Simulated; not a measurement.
# DyCeBi2O4, PBE +U: a self-consistent calculation at fixed positions

Program: an electronic-structure code (development build), plane waves with its own PAW datasets. The cell is a known structure type with other elements put in, at an estimated volume. It was generated, and needn't be a real material.

## Input

Lengths are in Å, energies in eV and positions fractional. Keys for the starting density, mixing and convergence are left out.

```yaml
crystal:
  lattice:
    - [3.88099768, 0.0, 0.0]
    - [0.0, 3.88099768, 0.0]
    - [0.0, 0.0, 9.1643994]
  atoms:
    - { symbol: Dy, position: [0.0, 0.0, 0.0], spin: 5.0 }
    - { symbol: Ce, position: [0.0, 0.0, 0.5], spin: -1.0 }
    - { symbol: Bi, position: [0.5, 0.5, 0.7277] }
    - { symbol: Bi, position: [0.5, 0.5, 0.2723] }
    - { symbol: O, position: [0.5, 0.0, 0.85] }
    - { symbol: O, position: [0.0, 0.5, 0.85] }
    - { symbol: O, position: [0.5, 0.0, 0.15] }
    - { symbol: O, position: [0.0, 0.5, 0.15] }
kpoints:
  mp_grid: { grid: [5, 5, 2], shift: [0.0, 0.0, 0.0] }
magnetization:
  spin_polarized: true
scf:
  occupations: { method: fermi_dirac }
hamiltonian:
  pseudopotentials: { kind: paw }
  xc: pbe
  hubbard:
    projectors: all-electron-ortho-atomic
    sites:
      - { species: Ce, l: f, u_eff: 5.9 }
      - { species: Dy, l: f, u_eff: 6.6 }
      - { species: O, l: p, u_eff: 0.0 }
    v: [{ species: [Ce, O], l: [f, p], v: 1.07, r_cut: 4.499 }]
basis:
  ecutwfc: 420
```

## Result

- Free energy: -44243.9845 eV per cell, -5530.4981 eV per atom (its zero depends on the PAW datasets)
- Energy extrapolated to zero smearing: -44243.9126 eV per cell
- Valence electrons: 86
- k-points at the start of the run: 26 (the crystal's symmetry wasn't imposed)
- Spin: collinear
- Total spin moment of the cell: about 3.6 μB

Electrons near each atom are the smooth valence density's integral over a sphere (radii in Å: Dy 1.40, Ce 1.40, Bi 1.40, O 0.95). The spheres may overlap, only waves up to 11 Å⁻¹ are summed, and the values aren't ionic charges. The spin moments are the program's own, from other spheres that don't overlap.

| Atom | Electrons | Spin moment, μB |
|---|---|---|
| Dy 1 | 17.80 | 4.94 |
| Ce 2 | 9.39 | -1.12 |
| Bi 3 | 12.88 | -0.01 |
| Bi 4 | 12.88 | -0.01 |
| O 5 | 5.69 | -0.02 |
| O 6 | 5.69 | -0.02 |
| O 7 | 5.69 | -0.02 |
| O 8 | 5.69 | -0.02 |

Long-wave Fourier components of the smooth valence density, as its integral over the cell times exp(-iG·r), in electrons:

| h k l | d, Å | Re | Im |
|---|---|---|---|
| 0 0 1 | 9.164 | 18.0 | 0.00 |
| 0 0 2 | 4.582 | -4.05 | 0.00 |
| 0 1 0 | 3.881 | 1.39 | 0.00 |
| 1 0 0 | 3.881 | 1.39 | 0.00 |
| 0 1 1 | 3.574 | 10.9 | 0.00 |
| 0 1 -1 | 3.574 | 10.9 | 0.00 |
| 1 0 1 | 3.574 | 10.9 | 0.00 |
| 1 0 -1 | 3.574 | 10.9 | 0.00 |
| 0 0 3 | 3.055 | -2.95 | 0.00 |
| 0 1 2 | 2.962 | 31.8 | 0.00 |
| 0 1 -2 | 2.962 | 31.8 | 0.00 |
| 1 0 2 | 2.962 | 31.8 | 0.00 |
| 1 0 -2 | 2.962 | 31.8 | 0.00 |
| 1 1 0 | 2.744 | 12.5 | 0.00 |

This state isn't known to be the ground state. An open f shell has many self-consistent states, and a run often ends in a higher one.
